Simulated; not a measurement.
# C2PtRb2, r2SCAN: a self-consistent calculation at fixed positions

Program: an electronic-structure code (development build), plane waves with its own PAW datasets. The cell is strained, with displaced atoms. It was generated, and needn't be a real material.

## Input

Lengths are in Å, energies in eV and positions fractional. Keys for the starting density, mixing and convergence are left out.

```yaml
crystal:
  lattice:
    - [5.525151, 0.140134, -0.052446]
    - [-2.641215, 4.427411, 0.053315]
    - [-0.051036, 0.030442, 5.287861]
  atoms:
    - { symbol: C, position: [0.984257, 0.012829, 0.390833] }
    - { symbol: C, position: [0.994739, 0.997742, 0.606507] }
    - { symbol: Pt, position: [0.993602, 0.985425, 0.987441] }
    - { symbol: Rb, position: [0.318769, 0.672443, 0.264689] }
    - { symbol: Rb, position: [0.692574, 0.355768, 0.727487] }
kpoints:
  mp_grid: { grid: [4, 4, 4], shift: [0.5, 0.0, 0.0] }
magnetization:
  spin_polarized: false
scf:
  occupations: { method: fermi_dirac, width: 0.0335 }
  lower_state_search: "off"
hamiltonian:
  pseudopotentials: { kind: paw }
  xc: r2scan
basis:
  ecutwfc: 500
```

## Result

- Free energy: -19595.9317 eV per cell, -3919.1863 eV per atom (its zero depends on the PAW datasets)
- Energy extrapolated to zero smearing: -19595.9317 eV per cell
- Valence electrons: 44
- k-points at the start of the run: 32
- Spin: not polarised

Electrons near each atom are the smooth valence density's integral over a sphere (radii in Å: C 1.06, Pt 1.40, Rb 1.40). The spheres may overlap, only waves up to 11 Å⁻¹ are summed, and the values aren't ionic charges.

| Atom | Electrons |
|---|---|
| C 1 | 4.56 |
| C 2 | 4.63 |
| Pt 3 | 17.16 |
| Rb 4 | 7.47 |
| Rb 5 | 7.48 |

Long-wave Fourier components of the smooth valence density, as the integral over the cell of the density times exp(-iG·r), in electrons:

| h k l | d, Å | Re | Im |
|---|---|---|---|
| 0 0 1 | 5.287 | 8.38 | 1.12 |
| 1 0 0 | 4.817 | 16.6 | 1.22 |
| 1 -1 0 | 4.596 | 14.1 | -0.47 |
| 0 1 0 | 4.493 | 14.2 | 1.69 |
| 1 0 -1 | 3.579 | 17.9 | -1.33 |
| 1 0 1 | 3.542 | -0.58 | 1.25 |
| 1 -1 -1 | 3.508 | 0.20 | -2.25 |
| 0 1 1 | 3.445 | 16.5 | 1.65 |
| 1 -1 1 | 3.430 | 16.9 | 0.57 |
| 0 1 -1 | 3.402 | 0.67 | 1.17 |
| 2 -1 0 | 2.759 | 21.3 | 0.70 |
| 1 1 0 | 2.692 | 20.6 | 0.55 |
| 0 0 2 | 2.643 | 3.75 | 1.25 |
| 1 -2 0 | 2.576 | 19.4 | 0.12 |

This state isn't known to be the ground state.
